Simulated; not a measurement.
# PbCsBr3, PBE with spin-orbit coupling: a self-consistent calculation at fixed positions

Program: an electronic-structure code (development build), plane waves with its own PAW datasets. The cell is strained, with displaced atoms. It was generated, and needn't be a real material.

## Input

Lengths are in Å, energies in eV and positions fractional. Keys for the starting density, mixing and convergence are left out.

```yaml
crystal:
  lattice:
    - [5.627377, 0.008814, -0.021276]
    - [0.008814, 5.648286, -0.026261]
    - [-0.021276, -0.026261, 5.690224]
  atoms:
    - { symbol: Pb, position: [0.49295, 0.498482, 0.503284] }
    - { symbol: Cs, position: [0.001556, 0.002814, 0.002377] }
    - { symbol: Br, position: [0.999081, 0.491781, 0.509804] }
    - { symbol: Br, position: [0.47355, 0.01405, 0.514678] }
    - { symbol: Br, position: [0.487518, 0.499184, 0.010995] }
kpoints:
  mp_grid: { grid: [3, 3, 3], shift: [0.5, 0.5, 0.0] }
magnetization:
  noncollinear: true
  spin_orbit: true
scf:
  occupations: { method: fermi_dirac }
hamiltonian:
  pseudopotentials: { kind: paw_fr }
  xc: pbe
basis:
  ecutwfc: 420
```

## Result

- Free energy: -25976.5146 eV per cell, -5195.3029 eV per atom (its zero depends on the PAW datasets)
- Energy extrapolated to zero smearing: -25976.5139 eV per cell
- Valence electrons: 44
- k-points at the start of the run: 14
- Spin: spinor wavefunctions, with every site's spin moment under 0.01 μB

Electrons near each atom are the smooth valence density's integral over a sphere (radii in Å: Pb 1.40, Cs 1.40, Br 1.40). The spheres may overlap, only waves up to 11 Å⁻¹ are summed, and the values aren't ionic charges.

| Atom | Electrons |
|---|---|
| Pb 1 | 12.00 |
| Cs 2 | 6.67 |
| Br 3 | 6.13 |
| Br 4 | 6.13 |
| Br 5 | 6.10 |

Long-wave Fourier components of the smooth valence density, as its integral over the cell times exp(-iG·r), in electrons:

| h k l | d, Å | Re | Im |
|---|---|---|---|
| 0 0 1 | 5.690 | -10.5 | 0.62 |
| 0 1 0 | 5.648 | -10.5 | -1.02 |
| 1 0 0 | 5.627 | -10.4 | -1.88 |
| 0 1 -1 | 4.027 | 9.78 | 0.42 |
| 1 0 -1 | 4.016 | 9.68 | 0.81 |
| 1 1 0 | 3.993 | 9.71 | 0.13 |
| 0 1 1 | 3.990 | 9.82 | 0.75 |
| 1 0 1 | 3.986 | 9.72 | 0.62 |
| 1 -1 0 | 3.980 | 9.83 | -0.21 |
| 1 1 -1 | 3.287 | 5.43 | 0.84 |
| 1 -1 1 | 3.263 | 5.34 | 0.06 |
| 1 -1 -1 | 3.260 | 5.16 | 1.28 |
| 1 1 1 | 3.250 | 5.34 | -0.42 |
| 0 0 2 | 2.845 | 17.4 | -1.53 |

This state isn't known to be the ground state.
